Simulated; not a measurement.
# Co2SmB2, a composed functional: a self-consistent calculation at fixed positions

Program: an electronic-structure code (development build), plane waves with its own PAW datasets. The cell matches entry 1511006 of the Crystallography Open Database, at 0.997 times its volume per atom.

## Input

Lengths are in Å, energies in eV and positions fractional. Keys for the starting density, mixing and convergence are left out.

```yaml
crystal:
  lattice:
    - [-1.77953356, 1.77953356, 4.80968515]
    - [1.77953356, -1.77953356, 4.80968515]
    - [1.77953356, 1.77953356, -4.80968515]
  atoms:
    - { symbol: Co, position: [0.75, 0.25, 0.5] }
    - { symbol: Co, position: [0.25, 0.75, 0.5] }
    - { symbol: Sm, position: [0.0, 0.0, 0.0] }
    - { symbol: B, position: [0.375, 0.375, 0.0] }
    - { symbol: B, position: [0.625, 0.625, 0.0] }
kpoints:
  mp_grid: { grid: [5, 5, 7], shift: [0.0, 0.0, 0.5] }
magnetization:
  spin_polarized: false
scf:
  occupations: { method: methfessel_paxton, width: 0.0141 }
  lower_state_search: "off"
hamiltonian:
  pseudopotentials: { kind: paw }
  xc:
    exchange: { pbe: { weight: 1.0, kappa: 0.506, mu: 0.2561 } }
    correlation: lda
basis:
  ecutwfc: 420
```

## Result

- Free energy: -18982.2213 eV per cell, -3796.4443 eV per atom (its zero depends on the PAW datasets)
- Energy extrapolated to zero smearing: -18982.2214 eV per cell
- Valence electrons: 56
- k-points at the start of the run: 54
- Spin: not polarised

Electrons near each atom are the smooth valence density's integral over a sphere (radii in Å: Co 1.39, Sm 1.40, B 1.15). The spheres may overlap, only waves up to 11 Å⁻¹ are summed, and the values aren't ionic charges.

| Atom | Electrons |
|---|---|
| Co 1 | 17.15 |
| Co 2 | 17.15 |
| Sm 3 | 13.80 |
| B 4 | 2.83 |
| B 5 | 2.83 |

Long-wave Fourier components of the smooth valence density, as its integral over the cell times exp(-iG·r), in electrons:

| h k l | d, Å | Re | Im |
|---|---|---|---|
| 1 1 -1 | 4.810 | -17.8 | 0.00 |
| 0 1 0 | 3.338 | 7.26 | 0.00 |
| 0 1 -1 | 3.338 | 7.26 | 0.00 |
| 1 0 0 | 3.338 | 7.26 | 0.00 |
| 1 0 -1 | 3.338 | 7.26 | 0.00 |
| 0 0 1 | 2.517 | -13.6 | 0.00 |
| 1 -1 0 | 2.517 | -13.7 | 0.00 |
| 2 2 -2 | 2.405 | 26.8 | 0.00 |
| 1 2 -2 | 2.382 | 7.92 | 0.00 |
| 1 2 -1 | 2.382 | 7.92 | 0.00 |
| 2 1 -2 | 2.382 | 7.92 | 0.00 |
| 2 1 -1 | 2.382 | 7.92 | 0.00 |
| 0 2 -1 | 2.230 | 27.0 | 0.00 |
| 1 1 0 | 2.230 | 27.0 | 0.00 |

A later search on this cell and these settings reached a state 12 meV per atom lower, so the state above isn't the ground state.
